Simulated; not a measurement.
# Pt4Bi2Sr4, a composed functional: a self-consistent calculation at fixed positions

Program: an electronic-structure code (development build), plane waves with its own PAW datasets. The cell is a known structure type with other elements put in, at an estimated volume. It was generated, and needn't be a real material.

## Input

Lengths are in Å, energies in eV and positions fractional. Keys for the starting density, mixing and convergence are left out.

```yaml
crystal:
  lattice:
    - [5.182241, 3.023142, 0.0]
    - [5.182241, -3.023142, 0.0]
    - [1.909536, 0.0, -8.160585]
  atoms:
    - { symbol: Pt, position: [0.27382, 0.99836, 0.99744] }
    - { symbol: Pt, position: [0.00164, 0.72618, 0.50256] }
    - { symbol: Pt, position: [0.72618, 0.00164, 0.00256] }
    - { symbol: Pt, position: [0.99836, 0.27382, 0.49744] }
    - { symbol: Bi, position: [0.1312, 0.8688, 0.75] }
    - { symbol: Bi, position: [0.8688, 0.1312, 0.25] }
    - { symbol: Sr, position: [0.49302, 0.21062, 0.64778] }
    - { symbol: Sr, position: [0.78938, 0.50698, 0.85222] }
    - { symbol: Sr, position: [0.50698, 0.78938, 0.35222] }
    - { symbol: Sr, position: [0.21062, 0.49302, 0.14778] }
kpoints:
  mp_grid: { grid: [2, 2, 2], shift: [0, 0, 0] }
magnetization:
  spin_polarized: false
scf:
  occupations: { method: fermi_dirac }
hamiltonian:
  pseudopotentials: { kind: paw }
  xc:
    exchange: pbe
    correlation: pbe
    exx: { coeff: 0.218, omega: 0.136 }
basis:
  ecutwfc: 420
```

## Result

The hybrid ran on the mesh above. Its free energy and density were then corrected to a 4×4×3 mesh, by adding the change that a PBE run showed between the two meshes.

- Free energy: -89093.5128 eV per cell, -8909.3513 eV per atom (its zero depends on the PAW datasets)
- Valence electrons: 142
- k-points at the start of the run: 6
- Spin: not polarised

Electrons near each atom are the smooth valence density's integral over a sphere (radii in Å: Pt 1.40, Bi 1.40, Sr 1.40). The spheres may overlap, only waves up to 11 Å⁻¹ are summed, and the values aren't ionic charges.

| Atom | Electrons |
|---|---|
| Pt 1 | 17.03 |
| Pt 2 | 17.03 |
| Pt 3 | 17.03 |
| Pt 4 | 17.03 |
| Bi 5 | 13.01 |
| Bi 6 | 13.01 |
| Sr 7 | 8.05 |
| Sr 8 | 8.05 |
| Sr 9 | 8.05 |
| Sr 10 | 8.05 |

Long-wave Fourier components of the smooth valence density, as its integral over the cell times exp(-iG·r), in electrons:

| h k l | d, Å | Re | Im |
|---|---|---|---|
| 0 1 0 | 5.187 | 30.9 | 0.00 |
| 1 0 0 | 5.187 | 30.9 | 0.00 |
| 1 1 0 | 5.046 | 6.59 | 0.00 |
| 0 1 1 | 4.630 | 16.6 | 0.00 |
| 1 0 1 | 4.630 | -16.6 | 0.00 |
| 0 1 -1 | 4.162 | 28.9 | 0.00 |
| 1 0 -1 | 4.162 | -28.9 | 0.00 |
| 0 0 2 | 4.080 | 26.8 | 0.00 |
| 1 1 2 | 3.599 | -1.91 | 0.00 |
| 0 1 2 | 3.407 | 1.09 | 0.00 |
| 1 0 2 | 3.407 | 1.09 | 0.00 |
| 0 1 -2 | 3.039 | 18.4 | 0.00 |
| 1 0 -2 | 3.039 | 18.4 | 0.00 |
| 1 -1 0 | 3.023 | -12.1 | 0.00 |

This state isn't known to be the ground state.
